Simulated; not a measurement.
# Rb2Dy2Zn2Te6, RPBE: a self-consistent calculation at fixed positions

Program: an electronic-structure code (development build), plane waves with its own PAW datasets. The cell is a known structure type with other elements put in, at an estimated volume. It was generated, and needn't be a real material.

## Input

Lengths are in Å, energies in eV and positions fractional. Keys for the starting density, mixing and convergence are left out.

```yaml
crystal:
  lattice:
    - [4.351384, 0.0, 0.0]
    - [2.175692, -8.292723, 0.0]
    - [0.0, 0.0, -11.533481]
  atoms:
    - { symbol: Rb, position: [0.74425, 0.5115, 0.75] }
    - { symbol: Rb, position: [0.25575, 0.4885, 0.25] }
    - { symbol: Dy, position: [0.0, 0.0, 0.0] }
    - { symbol: Dy, position: [0.0, 0.0, 0.5] }
    - { symbol: Zn, position: [0.46051, 0.07898, 0.75] }
    - { symbol: Zn, position: [0.53949, 0.92102, 0.25] }
    - { symbol: Te, position: [0.37729, 0.24542, 0.94335] }
    - { symbol: Te, position: [0.62271, 0.75458, 0.44335] }
    - { symbol: Te, position: [0.62271, 0.75458, 0.05665] }
    - { symbol: Te, position: [0.37729, 0.24542, 0.55665] }
    - { symbol: Te, position: [0.05894, 0.88212, 0.75] }
    - { symbol: Te, position: [0.94106, 0.11788, 0.25] }
kpoints:
  mp_grid: { grid: [4, 2, 2], shift: [0.0, 0.5, 0.0] }
magnetization:
  spin_polarized: false
scf:
  occupations: { method: gaussian, width: 0.0315 }
  lower_state_search: "off"
hamiltonian:
  pseudopotentials: { kind: paw }
  xc: rpbe
basis:
  ecutwfc: 420
```

## Result

- Free energy: -76367.7483 eV per cell, -6363.9790 eV per atom (its zero depends on the PAW datasets)
- Energy extrapolated to zero smearing: -76367.7263 eV per cell
- Valence electrons: 178
- k-points at the start of the run: 8
- Spin: not polarised

Electrons near each atom are the smooth valence density's integral over a sphere (radii in Å: Rb 1.40, Dy 1.40, Zn 1.40, Te 1.40). The spheres may overlap, only waves up to 11 Å⁻¹ are summed, and the values aren't ionic charges.

| Atom | Electrons |
|---|---|
| Rb 1 | 7.45 |
| Rb 2 | 7.45 |
| Dy 3 | 17.89 |
| Dy 4 | 17.89 |
| Zn 5 | 11.25 |
| Zn 6 | 11.25 |
| Te 7 | 14.21 |
| Te 8 | 14.21 |
| Te 9 | 14.21 |
| Te 10 | 14.21 |
| Te 11 | 14.24 |
| Te 12 | 14.24 |

Long-wave Fourier components of the smooth valence density, as its integral over the cell times exp(-iG·r), in electrons:

| h k l | d, Å | Re | Im |
|---|---|---|---|
| 0 1 0 | 8.293 | 64.7 | 0.00 |
| 0 1 1 | 6.733 | 10.1 | 0.00 |
| 0 1 -1 | 6.733 | -10.1 | 0.00 |
| 0 0 2 | 5.767 | 13.3 | 0.00 |
| 0 1 2 | 4.734 | 9.15 | 0.00 |
| 0 1 -2 | 4.734 | 9.15 | 0.00 |
| 1 0 0 | 4.209 | -0.78 | 0.00 |
| 1 1 0 | 4.209 | -0.78 | 0.00 |
| 0 2 0 | 4.146 | 6.90 | 0.00 |
| 1 0 1 | 3.954 | 13.3 | 0.00 |
| 1 0 -1 | 3.954 | -13.3 | 0.00 |
| 1 1 1 | 3.954 | -13.3 | 0.00 |
| 1 1 -1 | 3.954 | 13.3 | 0.00 |
| 0 2 1 | 3.902 | -4.51 | 0.00 |

This state isn't known to be the ground state.
